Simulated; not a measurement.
# Sb4Si2Mg2, PBE: a self-consistent calculation at fixed positions

Program: an electronic-structure code (development build), plane waves with its own PAW datasets. The cell is a known structure type with other elements put in, at an estimated volume. It was generated, and needn't be a real material.

## Input

Lengths are in Å, energies in eV and positions fractional. Keys for the starting density, mixing and convergence are left out.

```yaml
crystal:
  lattice:
    - [0.0, 6.27548, 0.0]
    - [6.27548, 0.0, 0.0]
    - [3.13774, 3.13774, -5.530406]
  atoms:
    - { symbol: Sb, position: [0.6679, 0.125, 0.25] }
    - { symbol: Sb, position: [0.875, 0.9179, 0.75] }
    - { symbol: Sb, position: [0.0821, 0.625, 0.25] }
    - { symbol: Sb, position: [0.375, 0.3321, 0.75] }
    - { symbol: Si, position: [0.0, 0.0, 0.0] }
    - { symbol: Si, position: [0.75, 0.25, 0.5] }
    - { symbol: Mg, position: [0.25, 0.75, 0.5] }
    - { symbol: Mg, position: [0.5, 0.5, 0.0] }
kpoints:
  mp_grid: { grid: [4, 4, 3], shift: [0.0, 0.0, 0.0] }
magnetization:
  spin_polarized: false
scf:
  occupations: { method: fermi_dirac }
  lower_state_search: "off"
hamiltonian:
  pseudopotentials: { kind: paw }
  xc: pbe
basis:
  ecutwfc: 420
```

## Result

- Free energy: -31056.7808 eV per cell, -3882.0976 eV per atom (its zero depends on the PAW datasets)
- Energy extrapolated to zero smearing: -31056.7798 eV per cell
- Valence electrons: 88
- k-points at the start of the run: 17
- Spin: not polarised

Electrons near each atom are the smooth valence density's integral over a sphere (radii in Å: Sb 1.40, Si 1.40, Mg 1.40). The spheres may overlap, only waves up to 11 Å⁻¹ are summed, and the values aren't ionic charges.

| Atom | Electrons |
|---|---|
| Sb 1 | 13.37 |
| Sb 2 | 13.37 |
| Sb 3 | 13.37 |
| Sb 4 | 13.37 |
| Si 5 | 3.61 |
| Si 6 | 3.61 |
| Mg 7 | 8.97 |
| Mg 8 | 8.97 |

Long-wave Fourier components of the smooth valence density, as its integral over the cell times exp(-iG·r), in electrons:

| h k l | d, Å | Re | Im |
|---|---|---|---|
| 0 1 0 | 5.458 | -1.30 | 1.30 |
| 0 1 1 | 5.458 | -1.30 | -1.30 |
| 1 0 0 | 5.458 | -1.30 | -1.30 |
| 1 0 1 | 5.458 | -1.30 | 1.30 |
| 1 1 0 | 3.461 | 18.0 | 38.5 |
| 1 1 2 | 3.461 | 18.0 | -38.5 |
| 1 -1 1 | 3.461 | 18.0 | 38.5 |
| 1 -1 -1 | 3.461 | 18.0 | -38.5 |
| 0 1 2 | 3.179 | -9.62 | 9.62 |
| 0 1 -1 | 3.179 | -9.62 | -9.62 |
| 1 0 2 | 3.179 | -9.62 | -9.62 |
| 1 0 -1 | 3.179 | -9.62 | 9.62 |
| 0 2 1 | 3.138 | -17.6 | 0.00 |
| 2 0 1 | 3.138 | -17.6 | 0.00 |

This state isn't known to be the ground state.
